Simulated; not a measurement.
# Ba2H4Mg, r2SCAN with spin-orbit coupling: a self-consistent calculation at fixed positions

Program: an electronic-structure code (development build), plane waves with its own PAW datasets. The cell is a known structure type with other elements put in, then strained and with its atoms displaced. It was generated, and needn't be a real material.

## Input

Lengths are in Å, energies in eV and positions fractional. Keys for the starting density, mixing and convergence are left out.

```yaml
crystal:
  lattice:
    - [-0.080563, 3.965148, -0.005932]
    - [4.162857, -0.080563, 0.017314]
    - [2.011593, 1.952418, -6.973118]
  atoms:
    - { symbol: Ba, position: [0.344185, 0.327759, 0.268563] }
    - { symbol: Ba, position: [0.656518, 0.608198, 0.730418] }
    - { symbol: H, position: [0.539965, 0.970067, 0.004259] }
    - { symbol: H, position: [0.021693, 0.51601, 0.988035] }
    - { symbol: Mg, position: [0.987437, 0.010325, 0.987216] }
    - { symbol: H, position: [0.131136, 0.10682, 0.741286] }
    - { symbol: H, position: [0.851876, 0.964655, 0.28789] }
kpoints:
  mp_grid: { grid: [5, 5, 3], shift: [0.0, 0.5, 0.5] }
magnetization:
  noncollinear: true
  spin_orbit: true
scf:
  occupations: { method: fermi_dirac }
hamiltonian:
  pseudopotentials: { kind: paw_fr }
  xc: r2scan
basis:
  ecutwfc: 500
```

## Result

- Free energy: -13893.7692 eV per cell, -1984.8242 eV per atom (its zero depends on the PAW datasets)
- Energy extrapolated to zero smearing: -13893.7083 eV per cell
- Valence electrons: 34
- k-points at the start of the run: 38
- Spin: spinor wavefunctions, with every site's spin moment under 0.01 μB

Electrons near each atom are the smooth valence density's integral over a sphere (radii in Å: Ba 1.40, H 0.66, Mg 1.40). The spheres may overlap, only waves up to 11 Å⁻¹ are summed, and the values aren't ionic charges.

| Atom | Electrons |
|---|---|
| Ba 1 | 7.43 |
| Ba 2 | 7.42 |
| H 3 | 0.69 |
| H 4 | 0.67 |
| Mg 5 | 9.27 |
| H 6 | 0.68 |
| H 7 | 0.64 |

Long-wave Fourier components of the smooth valence density, as its integral over the cell times exp(-iG·r), in electrons:

| h k l | d, Å | Re | Im |
|---|---|---|---|
| 0 0 1 | 6.979 | 8.83 | 0.78 |
| 0 1 0 | 3.996 | 3.05 | -1.99 |
| 0 1 1 | 3.978 | 1.41 | -1.34 |
| 1 0 1 | 3.815 | 1.47 | 1.39 |
| 1 0 0 | 3.809 | 3.47 | 0.83 |
| 0 0 2 | 3.489 | -0.91 | 1.56 |
| 0 1 -1 | 3.114 | 12.2 | 0.57 |
| 0 1 2 | 3.088 | 11.2 | 2.58 |
| 1 0 2 | 3.021 | 10.7 | 2.17 |
| 1 0 -1 | 3.013 | 11.9 | -0.24 |
| 1 -1 0 | 2.928 | 13.2 | 0.49 |
| 1 1 1 | 2.814 | 12.5 | 1.65 |
| 1 -1 1 | 2.708 | 5.60 | 1.91 |
| 1 -1 -1 | 2.692 | 3.51 | 0.78 |

A later search on this cell and these settings reached a state 20 meV per atom lower, so the state above isn't the ground state.
